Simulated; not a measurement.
# TmHg, PBE: a self-consistent calculation at fixed positions

Program: an electronic-structure code (development build), plane waves with its own PAW datasets. The cell matches entry 1523867 of the Crystallography Open Database, at 0.986 times its volume per atom.

## Input

Lengths are in Å, energies in eV and positions fractional. Keys for the starting density, mixing and convergence are left out.

```yaml
crystal:
  lattice:
    - [3.615161, 0.0, 0.0]
    - [0.0, 3.615161, 0.0]
    - [0.0, 0.0, 3.615161]
  atoms:
    - { symbol: Tm, position: [0.5, 0.5, 0.5] }
    - { symbol: Hg, position: [0.0, 0.0, 0.0] }
kpoints:
  mp_grid: { grid: [5, 5, 5], shift: [0.0, 0.0, 0.0] }
magnetization:
  spin_polarized: false
scf:
  occupations: { method: fermi_dirac }
  lower_state_search: "off"
hamiltonian:
  pseudopotentials: { kind: paw }
  xc: pbe
basis:
  ecutwfc: 420
```

## Result

- Free energy: -26725.9799 eV per cell, -13362.9900 eV per atom (its zero depends on the PAW datasets)
- Energy extrapolated to zero smearing: -26725.7971 eV per cell
- Valence electrons: 43
- k-points at the start of the run: 10
- Spin: not polarised

Electrons near each atom are the smooth valence density's integral over a sphere (radii in Å: Tm 1.40, Hg 1.40). The spheres may overlap, only waves up to 11 Å⁻¹ are summed, and the values aren't ionic charges.

| Atom | Electrons |
|---|---|
| Tm 1 | 20.88 |
| Hg 2 | 18.82 |

Long-wave Fourier components of the smooth valence density, as its integral over the cell times exp(-iG·r), in electrons:

| h k l | d, Å | Re | Im |
|---|---|---|---|
| 0 0 1 | 3.615 | -3.02 | 0.00 |
| 0 1 0 | 3.615 | -3.02 | 0.00 |
| 1 0 0 | 3.615 | -3.02 | 0.00 |
| 0 1 1 | 2.556 | 25.0 | 0.00 |
| 0 1 -1 | 2.556 | 25.0 | 0.00 |
| 1 0 1 | 2.556 | 25.0 | 0.00 |
| 1 0 -1 | 2.556 | 25.0 | 0.00 |
| 1 1 0 | 2.556 | 25.0 | 0.00 |
| 1 -1 0 | 2.556 | 25.0 | 0.00 |
| 1 1 1 | 2.087 | -4.04 | 0.00 |
| 1 1 -1 | 2.087 | -4.04 | 0.00 |
| 1 -1 1 | 2.087 | -4.04 | 0.00 |
| 1 -1 -1 | 2.087 | -4.04 | 0.00 |
| 0 0 2 | 1.808 | 17.0 | 0.00 |

This state isn't known to be the ground state.
